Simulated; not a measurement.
# Si4Eu2Au4, a composed functional +U: a self-consistent calculation at fixed positions

Program: an electronic-structure code (development build), plane waves with its own PAW datasets. The cell is a slab in vacuum. It was generated, and needn't be a real material.

## Input

Lengths are in Å, energies in eV and positions fractional. Keys for the starting density, mixing and convergence are left out.

```yaml
crystal:
  lattice:
    - [5.940532, 0.0, 0.0]
    - [-2.74712, 5.36069, 0.0]
    - [0.0, 0.0, 21.90081582]
  atoms:
    - { symbol: Si, position: [0.772695, 0.992184, 0.47011433] }
    - { symbol: Si, position: [0.297512, 0.48952, 0.60271059] }
    - { symbol: Si, position: [0.979502, 0.749384, 0.45212282] }
    - { symbol: Si, position: [0.603323, 0.27016, 0.6118866] }
    - { symbol: Eu, position: [0.354436, 0.379862, 0.45998334] }
    - { symbol: Eu, position: [0.864037, 0.860001, 0.58715988] }
    - { symbol: Au, position: [0.379414, 0.818056, 0.3881134] }
    - { symbol: Au, position: [0.897591, 0.365648, 0.53342857] }
    - { symbol: Au, position: [0.881467, 0.380929, 0.40466879] }
    - { symbol: Au, position: [0.355815, 0.863087, 0.51951676] }
kpoints:
  mp_grid: { grid: [4, 4, 1], shift: [0.0, 0.0, 0.0] }
magnetization:
  spin_polarized: false
scf:
  occupations: { method: fermi_dirac }
hamiltonian:
  pseudopotentials: { kind: paw }
  xc: { exchange: rpw86, correlation: pbe }
  hubbard:
    projectors: all-electron-ortho-atomic
    sites: [{ species: Eu, l: f, u_eff: 5.24 }]
efield:
  axis: 3
  dipole_correction: true
  amplitude: 0.201
basis:
  ecutwfc: 420
```

## Result

- Free energy: -73149.0215 eV per cell, -7314.9022 eV per atom (its zero depends on the PAW datasets)
- Energy extrapolated to zero smearing: -73148.8771 eV per cell
- Valence electrons: 126
- k-points at the start of the run: 10
- Spin: not polarised

Electrons near each atom are the smooth valence density's integral over a sphere (radii in Å: Si 1.40, Eu 1.40, Au 1.40). The spheres may overlap, only waves up to 11 Å⁻¹ are summed, and the values aren't ionic charges.

| Atom | Electrons |
|---|---|
| Si 1 | 3.66 |
| Si 2 | 3.04 |
| Si 3 | 3.69 |
| Si 4 | 3.14 |
| Eu 5 | 14.61 |
| Eu 6 | 14.62 |
| Au 7 | 17.76 |
| Au 8 | 18.11 |
| Au 9 | 17.95 |
| Au 10 | 17.96 |

Eigenvalues of the Hubbard occupation matrices (for one spin):

- Eu 5 4f: 0.01 0.01 0.01 0.13 1.00 1.00 1.00
- Eu 6 4f: 0.01 0.01 0.01 0.13 1.00 1.00 1.00

Long-wave Fourier components of the smooth valence density, as its integral over the cell times exp(-iG·r), in electrons:

| h k l | d, Å | Re | Im |
|---|---|---|---|
| 0 0 1 | 21.901 | -111 | -9.07 |
| 0 0 2 | 10.950 | 73.3 | 12.9 |
| 0 0 3 | 7.300 | -29.3 | -9.02 |
| 0 0 4 | 5.475 | -4.50 | -1.21 |
| 0 1 0 | 5.361 | -7.02 | 5.06 |
| 1 0 0 | 5.287 | 3.69 | -1.70 |
| 0 1 1 | 5.207 | 5.99 | 2.93 |
| 0 1 -1 | 5.207 | 7.28 | -8.84 |
| 1 0 1 | 5.139 | -11.9 | 8.23 |
| 1 0 -1 | 5.139 | 4.44 | -3.95 |
| 1 -1 0 | 5.104 | -35.1 | 10.5 |
| 1 -1 1 | 4.970 | 34.0 | 7.25 |
| 1 -1 -1 | 4.970 | 26.6 | -25.2 |
| 0 1 2 | 4.815 | -2.49 | -12.9 |

This state isn't known to be the ground state.
